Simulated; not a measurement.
# S2Cu2Ag2, r2SCAN50: a self-consistent calculation at fixed positions

Program: an electronic-structure code (development build), plane waves with its own PAW datasets. The cell is a crystal's, with a point defect. It was generated, and needn't be a real material.

## Input

Lengths are in Å, energies in eV and positions fractional. Keys for the starting density, mixing and convergence are left out.

```yaml
crystal:
  lattice:
    - [2.000952, 3.257218, -0.002071]
    - [1.998675, -3.255829, -0.002435]
    - [0.008867, -0.000437, -7.891895]
  atoms:
    - { symbol: S, position: [0.836046, 0.246452, 0.74573] }
    - { symbol: S, position: [0.227262, 0.830036, 0.280311] }
    - { symbol: Cu, position: [0.027839, 0.026886, 0.021444], spin: 1.0 }
    - { symbol: Ag, position: [0.083049, 0.068971, 0.480229] }
    - { symbol: Cu, position: [0.465956, 0.545703, 0.759712], spin: 1.0 }
    - { symbol: Ag, position: [0.588313, 0.523475, 0.270199] }
kpoints:
  mp_grid: { grid: [3, 3, 1], shift: [0, 0, 0] }
magnetization:
  spin_polarized: true
scf:
  occupations: { method: fermi_dirac, width: 0.0181 }
hamiltonian:
  pseudopotentials: { kind: paw }
  xc: r2scan50
basis:
  ecutwfc: 500
```

## Result

The hybrid ran on the mesh above. Its free energy and density were then corrected to a 5×5×3 mesh, by adding the change that an r2SCAN run showed between the two meshes.

- Free energy: -30269.4208 eV per cell, -5044.9035 eV per atom (its zero depends on the PAW datasets)
- Valence electrons: 88
- k-points at the start of the run: 5
- Spin: collinear, with every site's spin moment under 0.01 μB

Electrons near each atom are the smooth valence density's integral over a sphere (radii in Å: S 1.32, Cu 1.40, Ag 1.40). The spheres may overlap, only waves up to 11 Å⁻¹ are summed, and the values aren't ionic charges.

| Atom | Electrons |
|---|---|
| S 1 | 5.58 |
| S 2 | 6.29 |
| Cu 3 | 18.23 |
| Ag 4 | 18.58 |
| Cu 5 | 18.89 |
| Ag 6 | 18.79 |

Long-wave Fourier components of the smooth valence density, as the integral over the cell of the density times exp(-iG·r), in electrons:

| h k l | d, Å | Re | Im |
|---|---|---|---|
| 0 0 1 | 7.892 | -1.93 | -4.00 |
| 0 0 2 | 3.946 | -7.89 | 6.27 |
| 1 0 0 | 3.409 | 2.45 | -6.02 |
| 0 1 0 | 3.407 | 0.92 | -2.34 |
| 1 -1 0 | 3.256 | 49.1 | 0.46 |
| 1 0 1 | 3.132 | 7.43 | -2.62 |
| 0 1 1 | 3.130 | 5.29 | -3.71 |
| 1 0 -1 | 3.128 | 0.13 | 9.17 |
| 0 1 -1 | 3.126 | 1.43 | 8.79 |
| 1 -1 -1 | 3.010 | 16.9 | 4.80 |
| 1 -1 1 | 3.010 | -13.4 | -0.03 |
| 0 0 3 | 2.631 | 5.02 | -12.9 |
| 1 0 2 | 2.582 | 44.0 | -15.6 |
| 0 1 2 | 2.581 | 44.6 | -17.0 |

This state isn't known to be the ground state.
